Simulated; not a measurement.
# TiPbF3, r2SCAN +U: a self-consistent calculation at fixed positions

Program: an electronic-structure code (development build), plane waves with its own PAW datasets. The cell is a slab in vacuum. It was generated, and needn't be a real material.

## Input

Lengths are in Å, energies in eV and positions fractional. Keys for the starting density, mixing and convergence are left out.

```yaml
crystal:
  lattice:
    - [3.998931, 0.0, 0.0]
    - [0.002057, -3.978988, 0.0]
    - [0.0, 0.0, 19.74184671]
  atoms:
    - { symbol: Ti, position: [0.996805, 0.029804, 0.54682195] }
    - { symbol: Pb, position: [0.486225, 0.492546, 0.43055749] }
    - { symbol: F, position: [0.989266, 0.989983, 0.45005535] }
    - { symbol: F, position: [0.019863, 0.509242, 0.56524967] }
    - { symbol: F, position: [0.523471, 0.999019, 0.56944251] }
kpoints:
  mp_grid: { grid: [5, 5, 1], shift: [0.5, 0.5, 0.0] }
magnetization:
  spin_polarized: true
scf:
  occupations: { method: fermi_dirac }
hamiltonian:
  pseudopotentials: { kind: paw }
  xc: r2scan
  hubbard: { projectors: atomic, sites: [{ species: Ti, l: d, u_eff: 1.54 }] }
efield:
  axis: 3
  dipole_correction: true
basis:
  ecutwfc: 500
```

## Result

- Free energy: -16855.9082 eV per cell, -3371.1816 eV per atom (its zero depends on the PAW datasets)
- Energy extrapolated to zero smearing: -16855.8713 eV per cell
- Valence electrons: 47
- k-points at the start of the run: 13
- Spin: collinear
- Total spin moment of the cell: about 2.7 μB

Electrons near each atom are the smooth valence density's integral over a sphere (radii in Å: Ti 1.40, Pb 1.40, F 0.96). The spheres may overlap, only waves up to 11 Å⁻¹ are summed, and the values aren't ionic charges. The spin moments are the program's own, from other spheres that don't overlap.

| Atom | Electrons | Spin moment, μB |
|---|---|---|
| Ti 1 | 11.27 | 0.99 |
| Pb 2 | 11.84 | 0.30 |
| F 3 | 6.73 | 0.06 |
| F 4 | 6.78 | 0.03 |
| F 5 | 6.77 | 0.03 |

Eigenvalues of the Hubbard occupation matrices (spin up; spin down):

- Ti 1 3d: 0.17 0.22 0.28 0.61 0.97; 0.12 0.13 0.14 0.21 0.26

Long-wave Fourier components of the smooth valence density, as its integral over the cell times exp(-iG·r), in electrons:

| h k l | d, Å | Re | Im |
|---|---|---|---|
| 0 0 1 | 19.742 | -43.1 | 1.17 |
| 0 0 2 | 9.871 | 32.4 | -2.53 |
| 0 0 3 | 6.581 | -17.6 | 3.96 |
| 0 0 4 | 4.936 | 2.25 | -5.03 |
| 1 0 0 | 3.999 | 5.22 | -0.09 |
| 0 1 0 | 3.979 | 5.06 | -1.26 |
| 0 0 5 | 3.948 | 10.8 | 5.31 |
| 1 0 1 | 3.919 | -5.87 | 4.37 |
| 1 0 -1 | 3.919 | -5.19 | -4.26 |
| 0 1 1 | 3.901 | -5.02 | 5.75 |
| 0 1 -1 | 3.901 | -5.47 | -3.36 |
| 1 0 2 | 3.706 | 6.81 | -7.61 |
| 1 0 -2 | 3.706 | 5.65 | 7.65 |
| 0 1 2 | 3.690 | 5.16 | -8.96 |

This state isn't known to be the ground state.
